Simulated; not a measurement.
# S6C2, PBE0: a self-consistent calculation at fixed positions

Program: an electronic-structure code (development build), plane waves with its own PAW datasets. The cell is a known structure type with other elements put in, at an estimated volume. It was generated, and needn't be a real material.

## Input

Lengths are in Å, energies in eV and positions fractional. Keys for the starting density, mixing and convergence are left out.

```yaml
crystal:
  lattice:
    - [2.559315, -1.830941, -4.62878]
    - [0.0, 3.146805, -4.62878]
    - [3.561086, 1.830941, 4.62878]
  atoms:
    - { symbol: S, position: [0.917, 0.583, 0.75] }
    - { symbol: S, position: [0.25, 0.917, 0.75] }
    - { symbol: S, position: [0.583, 0.25, 0.75] }
    - { symbol: S, position: [0.083, 0.417, 0.25] }
    - { symbol: S, position: [0.75, 0.083, 0.25] }
    - { symbol: S, position: [0.417, 0.75, 0.25] }
    - { symbol: C, position: [0.0, 0.0, 0.0] }
    - { symbol: C, position: [0.5, 0.5, 0.5] }
kpoints:
  mp_grid: { grid: [2, 2, 2], shift: [0, 0, 0] }
magnetization:
  spin_polarized: false
scf:
  occupations: { method: gaussian, width: 0.0279 }
hamiltonian:
  pseudopotentials: { kind: paw }
  xc: pbe0
basis:
  ecutwfc: 420
```

## Result

The hybrid ran on the mesh above. Its free energy and density were then corrected to a 4×4×4 mesh, by adding the change that a PBE run showed between the two meshes.

- Free energy: -5900.3806 eV per cell, -737.5476 eV per atom (its zero depends on the PAW datasets)
- Valence electrons: 44
- k-points at the start of the run: 4
- Spin: not polarised

Electrons near each atom are the smooth valence density's integral over a sphere (radii in Å: S 1.32, C 1.06). The spheres may overlap, only waves up to 11 Å⁻¹ are summed, and the values aren't ionic charges.

| Atom | Electrons |
|---|---|
| S 1 | 4.90 |
| S 2 | 4.90 |
| S 3 | 4.90 |
| S 4 | 4.90 |
| S 5 | 4.90 |
| S 6 | 4.90 |
| C 7 | 3.22 |
| C 8 | 3.22 |

Long-wave Fourier components of the smooth valence density, as its integral over the cell times exp(-iG·r), in electrons:

| h k l | d, Å | Re | Im |
|---|---|---|---|
| 1 0 -1 | 4.117 | 5.48 | 0.00 |
| 0 1 -1 | 4.117 | 5.48 | 0.00 |
| 1 1 0 | 4.117 | 5.48 | 0.00 |
| 1 0 1 | 3.038 | 4.25 | 0.00 |
| 0 1 1 | 3.038 | 4.25 | 0.00 |
| 1 1 -2 | 3.038 | 4.25 | 0.00 |
| 1 -1 0 | 2.799 | -2.55 | 0.00 |
| 2 1 -1 | 2.799 | -2.55 | 0.00 |
| 1 2 -1 | 2.799 | -2.55 | 0.00 |
| 0 0 2 | 2.599 | -7.45 | 0.00 |
| 1 2 0 | 2.464 | 8.37 | 0.00 |
| 1 2 -2 | 2.464 | -8.37 | 0.00 |
| 1 -1 1 | 2.464 | 8.37 | 0.00 |
| 1 -1 -1 | 2.464 | -8.37 | 0.00 |

This state isn't known to be the ground state.
